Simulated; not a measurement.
# Ir4P4, a composed functional: a self-consistent calculation at fixed positions

Program: an electronic-structure code (development build), plane waves with its own PAW datasets. The cell is a known structure type with other elements put in, then strained and with its atoms displaced. It was generated, and needn't be a real material.

## Input

Lengths are in Å, energies in eV and positions fractional. Keys for the starting density, mixing and convergence are left out.

```yaml
crystal:
  lattice:
    - [5.571665, 0.010423, 0.004213]
    - [0.006639, 3.552822, 0.002192]
    - [0.004498, 0.003673, 5.897859]
  atoms:
    - { symbol: Ir, position: [0.046648, 0.251452, 0.219812] }
    - { symbol: Ir, position: [0.451311, 0.739649, 0.709773] }
    - { symbol: Ir, position: [0.541764, 0.244598, 0.299647] }
    - { symbol: Ir, position: [0.953993, 0.741669, 0.782089] }
    - { symbol: P, position: [0.220027, 0.26054, 0.585956] }
    - { symbol: P, position: [0.301351, 0.747153, 0.090654] }
    - { symbol: P, position: [0.715219, 0.25045, 0.922356] }
    - { symbol: P, position: [0.775005, 0.757077, 0.411841] }
kpoints:
  mp_grid: { grid: [3, 5, 3], shift: [0.0, 0.0, 0.5] }
magnetization:
  spin_polarized: false
scf:
  occupations: { method: fermi_dirac }
  lower_state_search: "off"
hamiltonian:
  pseudopotentials: { kind: paw }
  xc: { exchange: rpbe, correlation: lyp }
basis:
  ecutwfc: 420
```

## Result

- Free energy: -50779.2768 eV per cell, -6347.4096 eV per atom (its zero depends on the PAW datasets)
- Energy extrapolated to zero smearing: -50779.2253 eV per cell
- Valence electrons: 88
- k-points at the start of the run: 23
- Spin: not polarised

Electrons near each atom are the smooth valence density's integral over a sphere (radii in Å: Ir 1.40, P 1.39). The spheres may overlap, only waves up to 11 Å⁻¹ are summed, and the values aren't ionic charges.

| Atom | Electrons |
|---|---|
| Ir 1 | 16.26 |
| Ir 2 | 16.35 |
| Ir 3 | 16.42 |
| Ir 4 | 16.25 |
| P 5 | 5.28 |
| P 6 | 5.03 |
| P 7 | 5.04 |
| P 8 | 5.24 |

Long-wave Fourier components of the smooth valence density, as its integral over the cell times exp(-iG·r), in electrons:

| h k l | d, Å | Re | Im |
|---|---|---|---|
| 0 0 1 | 5.898 | -2.40 | -0.10 |
| 1 0 0 | 5.572 | -0.72 | -0.54 |
| 1 0 1 | 4.053 | 9.02 | 0.32 |
| 1 0 -1 | 4.047 | 9.34 | -0.01 |
| 0 1 0 | 3.553 | -1.17 | -0.04 |
| 0 1 1 | 3.045 | -35.5 | -0.88 |
| 0 1 -1 | 3.042 | 35.3 | 2.13 |
| 1 1 0 | 3.001 | -0.53 | 0.29 |
| 1 -1 0 | 2.990 | -0.07 | 0.47 |
| 0 0 2 | 2.949 | -31.4 | 1.09 |
| 2 0 0 | 2.786 | 25.8 | 0.82 |
| 1 1 1 | 2.676 | 1.52 | 0.14 |
| 1 1 -1 | 2.672 | 2.29 | -1.51 |
| 1 -1 -1 | 2.667 | -2.66 | 0.22 |

This state isn't known to be the ground state.
